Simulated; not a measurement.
# Si4Ti2, a composed functional: a self-consistent calculation at fixed positions

Program: an electronic-structure code (development build), plane waves with its own PAW datasets. The cell is a known structure type with other elements put in, at an estimated volume. It was generated, and needn't be a real material.

## Input

Lengths are in Å, energies in eV and positions fractional. Keys for the starting density, mixing and convergence are left out.

```yaml
crystal:
  lattice:
    - [3.609428, 0.0, 0.0]
    - [1.804714, -7.175515, 0.0]
    - [0.0, 0.0, -3.576314]
  atoms:
    - { symbol: Si, position: [0.4478, 0.1044, 0.75] }
    - { symbol: Si, position: [0.5522, 0.8956, 0.25] }
    - { symbol: Ti, position: [0.1054, 0.7892, 0.75], spin: 1.0 }
    - { symbol: Ti, position: [0.8946, 0.2108, 0.25], spin: -1.0 }
    - { symbol: Si, position: [0.7504, 0.4992, 0.75] }
    - { symbol: Si, position: [0.2496, 0.5008, 0.25] }
kpoints:
  mp_grid: { grid: [5, 3, 5], shift: [0, 0, 0] }
magnetization:
  spin_polarized: true
scf:
  occupations: { method: fermi_dirac }
hamiltonian:
  pseudopotentials: { kind: paw }
  xc: { exchange: pbesol, correlation: pbesol, exx: { coeff: 0.445 } }
basis:
  ecutwfc: 420
```

## Result

- Free energy: -7495.9404 eV per cell, -1249.3234 eV per atom (its zero depends on the PAW datasets)
- Energy extrapolated to zero smearing: -7495.9398 eV per cell
- Valence electrons: 40
- k-points at the start of the run: 24
- Spin: collinear
- Total spin moment of the cell: about 0.0 μB

Electrons near each atom are the smooth valence density's integral over a sphere (radii in Å: Si 1.40, Ti 1.40). The spheres may overlap, only waves up to 11 Å⁻¹ are summed, and the values aren't ionic charges. The spin moments are the program's own, from other spheres that don't overlap.

| Atom | Electrons | Spin moment, μB |
|---|---|---|
| Si 1 | 3.66 | 0.04 |
| Si 2 | 3.66 | -0.04 |
| Ti 3 | 10.92 | 0.32 |
| Ti 4 | 10.92 | -0.32 |
| Si 5 | 3.48 | -0.01 |
| Si 6 | 3.48 | 0.01 |

Long-wave Fourier components of the smooth valence density, as its integral over the cell times exp(-iG·r), in electrons:

| h k l | d, Å | Re | Im |
|---|---|---|---|
| 0 1 0 | 7.176 | 3.91 | 0.00 |
| 0 2 0 | 3.588 | -10.5 | 0.00 |
| 1 0 0 | 3.500 | 9.85 | 0.00 |
| 1 1 0 | 3.500 | 9.85 | 0.00 |
| 0 1 1 | 3.201 | -13.2 | 0.00 |
| 0 1 -1 | 3.201 | 13.2 | 0.00 |
| 1 2 0 | 2.881 | -6.77 | 0.00 |
| 1 -1 0 | 2.881 | -6.76 | 0.00 |
| 0 2 1 | 2.533 | -4.69 | 0.00 |
| 0 2 -1 | 2.533 | 4.69 | 0.00 |
| 1 0 1 | 2.502 | 6.78 | 0.00 |
| 1 0 -1 | 2.502 | -6.78 | 0.00 |
| 1 1 1 | 2.502 | -6.78 | 0.00 |
| 1 1 -1 | 2.502 | 6.78 | 0.00 |

This state isn't known to be the ground state.
